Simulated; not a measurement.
# C2N2PSH3, PBE: a self-consistent calculation at fixed positions

Program: an electronic-structure code (development build), plane waves with its own PAW datasets. The system is an isolated atom, molecule or cluster in a periodic box.

## Input

Lengths are in Å, energies in eV and positions fractional. Keys for the starting density, mixing and convergence are left out.

```yaml
crystal:
  lattice:
    - [13.348474, 0.0, 0.0]
    - [0.0, 12.845105, 0.0]
    - [0.0, 0.0, 13.281808]
  atoms:
    - { symbol: C, position: [0.531201122, 0.57733916, 0.453715462] }
    - { symbol: "N", position: [0.616116424, 0.599644819, 0.526662375] }
    - { symbol: P, position: [0.624880328, 0.523919047, 0.622997494] }
    - { symbol: S, position: [0.541091735, 0.389819697, 0.608334471] }
    - { symbol: C, position: [0.424690857, 0.458415986, 0.560081792] }
    - { symbol: "N", position: [0.456374189, 0.524822737, 0.46184842] }
    - { symbol: H, position: [0.54392038, 0.610180303, 0.377002506] }
    - { symbol: H, position: [0.39544812, 0.506236115, 0.599846097] }
    - { symbol: H, position: [0.375119672, 0.403891159, 0.529283797] }
kpoints:
  mp_grid: { grid: [1, 1, 1], shift: [0.0, 0.0, 0.0] }
magnetization:
  spin_polarized: false
scf:
  occupations: { method: gaussian, width: 0.0283 }
  lower_state_search: "off"
hamiltonian:
  pseudopotentials: { kind: paw }
  xc: pbe
basis:
  ecutwfc: 420
```

## Result

- Free energy: -2972.0089 eV per cell, -330.2232 eV per atom (its zero depends on the PAW datasets)
- Energy extrapolated to zero smearing: -2972.0089 eV per cell
- Valence electrons: 32
- k-points at the start of the run: 1
- Spin: not polarised

Electrons near each atom are the smooth valence density's integral over a sphere (radii in Å: C 1.06, N 1.02, P 1.39, S 1.32, H 0.66). The spheres may overlap, only waves up to 11 Å⁻¹ are summed, and the values aren't ionic charges.

| Atom | Electrons |
|---|---|
| C 1 | 4.95 |
| N 2 | 5.07 |
| P 3 | 5.30 |
| S 4 | 5.52 |
| C 5 | 4.53 |
| N 6 | 5.38 |
| H 7 | 0.84 |
| H 8 | 1.16 |
| H 9 | 0.93 |

Long-wave Fourier components of the smooth valence density, as the integral over the cell of the density times exp(-iG·r), in electrons:

| h k l | d, Å | Re | Im |
|---|---|---|---|
| 1 0 0 | 13.348 | -26.9 | 4.80 |
| 0 0 1 | 13.282 | -27.2 | 6.87 |
| 0 1 0 | 12.845 | -27.5 | 1.66 |
| 1 0 1 | 9.415 | 20.4 | -8.59 |
| 1 0 -1 | 9.415 | 25.5 | 1.61 |
| 1 1 0 | 9.256 | 20.5 | -4.54 |
| 1 -1 0 | 9.256 | 25.7 | -2.60 |
| 0 1 1 | 9.233 | 26.2 | -7.78 |
| 0 1 -1 | 9.233 | 20.6 | 3.65 |
| 1 1 1 | 7.594 | -17.9 | 7.86 |
| 1 1 -1 | 7.594 | -16.7 | -0.09 |
| 1 -1 1 | 7.594 | -17.3 | 5.37 |
| 1 -1 -1 | 7.594 | -27.2 | -3.28 |
| 2 0 0 | 6.674 | 15.1 | -5.84 |

This state isn't known to be the ground state.
